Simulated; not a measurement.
# B, PBE: a self-consistent calculation at fixed positions

Program: an electronic-structure code (development build), plane waves with its own PAW datasets. The cell is a known structure type with other elements put in, at an estimated volume. It was generated, and needn't be a real material.

## Input

Lengths are in Å, energies in eV and positions fractional. Keys for the starting density, mixing and convergence are left out.

```yaml
crystal:
  lattice:
    - [-1.127574, 1.127574, 1.127574]
    - [1.127574, -1.127574, 1.127574]
    - [1.127574, 1.127574, -1.127574]
  atoms:
    - { symbol: B, position: [0.0, 0.0, 0.0] }
kpoints:
  mp_grid: { grid: [11, 11, 11], shift: [0.0, 0.0, 0.0] }
magnetization:
  spin_polarized: false
scf:
  occupations: { method: fermi_dirac }
  lower_state_search: "off"
hamiltonian:
  pseudopotentials: { kind: paw }
  xc: pbe
basis:
  ecutwfc: 420
```

## Result

- Free energy: -154.1908 eV per cell, -154.1908 eV per atom (its zero depends on the PAW datasets)
- Energy extrapolated to zero smearing: -154.1873 eV per cell
- Valence electrons: 3
- k-points at the start of the run: 56
- Spin: not polarised

Electrons near each atom are the smooth valence density's integral over a sphere (radii in Å: B 1.15). The spheres may overlap, only waves up to 11 Å⁻¹ are summed, and the values aren't ionic charges.

| Atom | Electrons |
|---|---|
| B 1 | 3.35 |

Long-wave Fourier components of the smooth valence density, as its integral over the cell times exp(-iG·r), in electrons:

| h k l | d, Å | Re | Im |
|---|---|---|---|
| 0 0 1 | 1.595 | 0.10 | 0.00 |
| 0 1 0 | 1.595 | 0.10 | 0.00 |
| 0 1 -1 | 1.595 | 0.10 | 0.00 |
| 1 0 0 | 1.595 | 0.10 | 0.00 |
| 1 0 -1 | 1.595 | 0.10 | 0.00 |
| 1 -1 0 | 1.595 | 0.10 | 0.00 |
| 1 1 -1 | 1.128 | -0.07 | 0.00 |
| 1 -1 1 | 1.128 | -0.07 | 0.00 |
| 1 -1 -1 | 1.128 | -0.07 | 0.00 |
| 0 2 -1 | 0.921 | -0.04 | 0.00 |
| 1 1 0 | 0.921 | -0.04 | 0.00 |
| 1 1 -2 | 0.921 | -0.04 | 0.00 |
| 2 0 -1 | 0.921 | -0.04 | 0.00 |
| 0 1 1 | 0.921 | -0.04 | 0.00 |

This state isn't known to be the ground state.
